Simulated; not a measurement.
# Au4I4, r2SCAN: a self-consistent calculation at fixed positions

Program: an electronic-structure code (development build), plane waves with its own PAW datasets. The cell is strained, with displaced atoms. It was generated, and needn't be a real material.

## Input

Lengths are in Å, energies in eV and positions fractional. Keys for the starting density, mixing and convergence are left out.

```yaml
crystal:
  lattice:
    - [4.464258, -0.026313, -0.055914]
    - [-0.026313, 4.504292, 0.161622]
    - [-0.176482, 0.51013, 13.85119]
  atoms:
    - { symbol: Au, position: [0.065578, 0.974401, 0.004164] }
    - { symbol: Au, position: [0.458255, 0.988569, 0.488129] }
    - { symbol: Au, position: [0.596026, 0.480713, 0.992239] }
    - { symbol: Au, position: [0.051347, 0.528196, 0.492001] }
    - { symbol: I, position: [0.204233, 0.275103, 0.145596] }
    - { symbol: I, position: [0.240242, 0.203684, 0.659205] }
    - { symbol: I, position: [0.786047, 0.777801, 0.332005] }
    - { symbol: I, position: [0.763101, 0.716062, 0.820814] }
kpoints:
  mp_grid: { grid: [4, 4, 2], shift: [0.5, 0.0, 0.0] }
magnetization:
  spin_polarized: false
scf:
  occupations: { method: fermi_dirac, width: 0.0124 }
  lower_state_search: "off"
hamiltonian:
  pseudopotentials: { kind: paw }
  xc: r2scan
basis:
  ecutwfc: 500
```

## Result

- Free energy: -82765.5275 eV per cell, -10345.6909 eV per atom (its zero depends on the PAW datasets)
- Energy extrapolated to zero smearing: -82765.5275 eV per cell
- Valence electrons: 144
- k-points at the start of the run: 16
- Spin: not polarised

Electrons near each atom are the smooth valence density's integral over a sphere (radii in Å: Au 1.40, I 1.40). The spheres may overlap, only waves up to 11 Å⁻¹ are summed, and the values aren't ionic charges.

| Atom | Electrons |
|---|---|
| Au 1 | 17.72 |
| Au 2 | 17.68 |
| Au 3 | 17.71 |
| Au 4 | 17.76 |
| I 5 | 15.08 |
| I 6 | 15.02 |
| I 7 | 15.04 |
| I 8 | 15.03 |

Long-wave Fourier components of the smooth valence density, as its integral over the cell times exp(-iG·r), in electrons:

| h k l | d, Å | Re | Im |
|---|---|---|---|
| 0 0 1 | 13.821 | 0.16 | -0.52 |
| 0 0 2 | 6.910 | 40.8 | 1.44 |
| 0 0 3 | 4.607 | 1.61 | -10.7 |
| 0 1 0 | 4.495 | 1.30 | 4.56 |
| 1 0 0 | 4.463 | 9.61 | -5.95 |
| 0 1 1 | 4.369 | -5.44 | -6.24 |
| 1 0 -1 | 4.278 | 3.17 | 14.1 |
| 1 0 1 | 4.217 | 1.69 | 5.34 |
| 0 1 -1 | 4.186 | -6.00 | -3.73 |
| 0 1 2 | 3.899 | -42.2 | -4.62 |
| 1 0 -2 | 3.792 | 39.3 | -7.92 |
| 1 0 2 | 3.708 | -42.6 | -14.4 |
| 0 1 -2 | 3.649 | 39.8 | 1.25 |
| 0 0 4 | 3.455 | 26.2 | 0.65 |

This state isn't known to be the ground state.
